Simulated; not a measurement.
# RhN2Be2, a composed functional: a self-consistent calculation at fixed positions

Program: an electronic-structure code (development build), plane waves with its own PAW datasets. The cell is a known structure type with other elements put in, then strained and with its atoms displaced. It was generated, and needn't be a real material.

## Input

Lengths are in Å, energies in eV and positions fractional. Keys for the starting density, mixing and convergence are left out.

```yaml
crystal:
  lattice:
    - [1.447395, 2.502623, -0.000298]
    - [-1.444418, 2.500904, -0.003803]
    - [0.006035, -0.004076, 4.978969]
  atoms:
    - { symbol: Rh, position: [0.989, 0.984909, 0.003871], spin: 1.0 }
    - { symbol: "N", position: [0.327438, 0.347972, 0.279533] }
    - { symbol: "N", position: [0.708299, 0.641837, 0.711877] }
    - { symbol: Be, position: [0.309201, 0.332277, 0.62234] }
    - { symbol: Be, position: [0.66341, 0.679335, 0.357227] }
kpoints:
  mp_grid: { grid: [7, 7, 4], shift: [0, 0, 0] }
magnetization:
  spin_polarized: true
scf:
  occupations: { method: fermi_dirac }
hamiltonian:
  pseudopotentials: { kind: paw }
  xc:
    exchange: pbe
    correlation: pbe
    exx: [{ coeff: 0.304, omega: 0.676 }, { coeff: 0.086 }]
basis:
  ecutwfc: 420
```

## Result

- Free energy: -7359.1244 eV per cell, -1471.8249 eV per atom (its zero depends on the PAW datasets)
- Energy extrapolated to zero smearing: -7359.1161 eV per cell
- Valence electrons: 31
- k-points at the start of the run: 99
- Spin: collinear
- Total spin moment of the cell: about 1.0 μB

Electrons near each atom are the smooth valence density's integral over a sphere (radii in Å: Rh 1.40, N 1.02, Be 1.31). The spheres may overlap, only waves up to 11 Å⁻¹ are summed, and the values aren't ionic charges. The spin moments are the program's own, from other spheres that don't overlap.

| Atom | Electrons | Spin moment, μB |
|---|---|---|
| Rh 1 | 16.76 | 0.68 |
| N 2 | 5.27 | 0.06 |
| N 3 | 5.22 | 0.05 |
| Be 4 | 4.19 | 0.01 |
| Be 5 | 4.14 | 0.02 |

Long-wave Fourier components of the smooth valence density, as its integral over the cell times exp(-iG·r), in electrons:

| h k l | d, Å | Re | Im |
|---|---|---|---|
| 0 0 1 | 4.979 | 10.6 | -0.49 |
| 1 0 0 | 2.505 | 6.58 | 0.84 |
| 0 1 0 | 2.502 | 5.10 | 0.75 |
| 1 1 0 | 2.502 | 5.39 | 1.71 |
| 0 0 2 | 2.490 | 3.69 | -0.76 |
| 1 0 1 | 2.239 | 4.13 | 0.82 |
| 0 1 -1 | 2.239 | 12.4 | 1.00 |
| 1 1 -1 | 2.237 | 4.61 | 1.88 |
| 1 0 -1 | 2.237 | 12.6 | 0.02 |
| 1 1 1 | 2.234 | 12.5 | 0.81 |
| 0 1 1 | 2.233 | 5.07 | 0.38 |
| 0 1 -2 | 1.768 | 5.97 | 0.76 |
| 1 0 2 | 1.767 | 7.87 | -0.07 |
| 1 1 -2 | 1.766 | 8.06 | 0.77 |

This state isn't known to be the ground state.
